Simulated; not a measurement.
# K2S5Ti2, PBE: a self-consistent calculation at fixed positions

Program: an electronic-structure code (development build), plane waves with its own PAW datasets. The cell is a crystal's, with a point defect. It was generated, and needn't be a real material.

## Input

Lengths are in Å, energies in eV and positions fractional. Keys for the starting density, mixing and convergence are left out.

```yaml
crystal:
  lattice:
    - [6.505758, -0.039316, -0.035485]
    - [-3.286928, 6.054263, 0.100277]
    - [-0.030339, 0.081483, 5.883855]
  atoms:
    - { symbol: K, position: [0.712993, 0.340839, 0.272317] }
    - { symbol: K, position: [0.286833, 0.668103, 0.742046] }
    - { symbol: S, position: [0.144396, 0.804128, 0.260353] }
    - { symbol: S, position: [0.30538, 0.120162, 0.815103] }
    - { symbol: S, position: [0.183663, 0.337806, 0.233659] }
    - { symbol: S, position: [0.812946, 0.156968, 0.748162] }
    - { symbol: S, position: [0.659898, 0.822852, 0.265434] }
    - { symbol: Ti, position: [0.997038, 0.003476, 0.487135] }
    - { symbol: Ti, position: [0.97186, 0.990354, 0.95484] }
kpoints:
  mp_grid: { grid: [3, 3, 3], shift: [0.5, 0.5, 0.0] }
magnetization:
  spin_polarized: false
scf:
  occupations: { method: fermi_dirac }
  lower_state_search: "off"
hamiltonian:
  pseudopotentials: { kind: paw }
  xc: pbe
basis:
  ecutwfc: 420
```

## Result

- Free energy: -12594.2173 eV per cell, -1399.3575 eV per atom (its zero depends on the PAW datasets)
- Energy extrapolated to zero smearing: -12594.1575 eV per cell
- Valence electrons: 72
- k-points at the start of the run: 14
- Spin: not polarised

Electrons near each atom are the smooth valence density's integral over a sphere (radii in Å: K 1.40, S 1.32, Ti 1.40). The spheres may overlap, only waves up to 11 Å⁻¹ are summed, and the values aren't ionic charges.

| Atom | Electrons |
|---|---|
| K 1 | 7.84 |
| K 2 | 7.82 |
| S 3 | 5.24 |
| S 4 | 5.46 |
| S 5 | 5.19 |
| S 6 | 5.39 |
| S 7 | 5.29 |
| Ti 8 | 10.94 |
| Ti 9 | 11.31 |

Long-wave Fourier components of the smooth valence density, as its integral over the cell times exp(-iG·r), in electrons:

| h k l | d, Å | Re | Im |
|---|---|---|---|
| 0 1 0 | 6.033 | 20.5 | -2.12 |
| 0 0 1 | 5.882 | -0.23 | -3.43 |
| 1 -1 0 | 5.754 | 11.5 | 5.01 |
| 1 0 0 | 5.699 | 19.3 | -2.40 |
| 0 1 1 | 4.270 | -0.04 | 5.21 |
| 1 -1 -1 | 4.160 | 7.20 | 1.35 |
| 0 1 -1 | 4.155 | 2.17 | -6.83 |
| 1 0 1 | 4.101 | 7.84 | -1.23 |
| 1 0 -1 | 4.085 | -8.82 | -1.36 |
| 1 -1 1 | 4.068 | -4.58 | -1.61 |
| 1 -2 0 | 3.438 | 23.3 | 1.05 |
| 1 1 0 | 3.403 | 23.3 | 1.68 |
| 2 -1 0 | 3.253 | 15.0 | 1.28 |
| 0 2 0 | 3.016 | 4.20 | 1.88 |

This state isn't known to be the ground state.
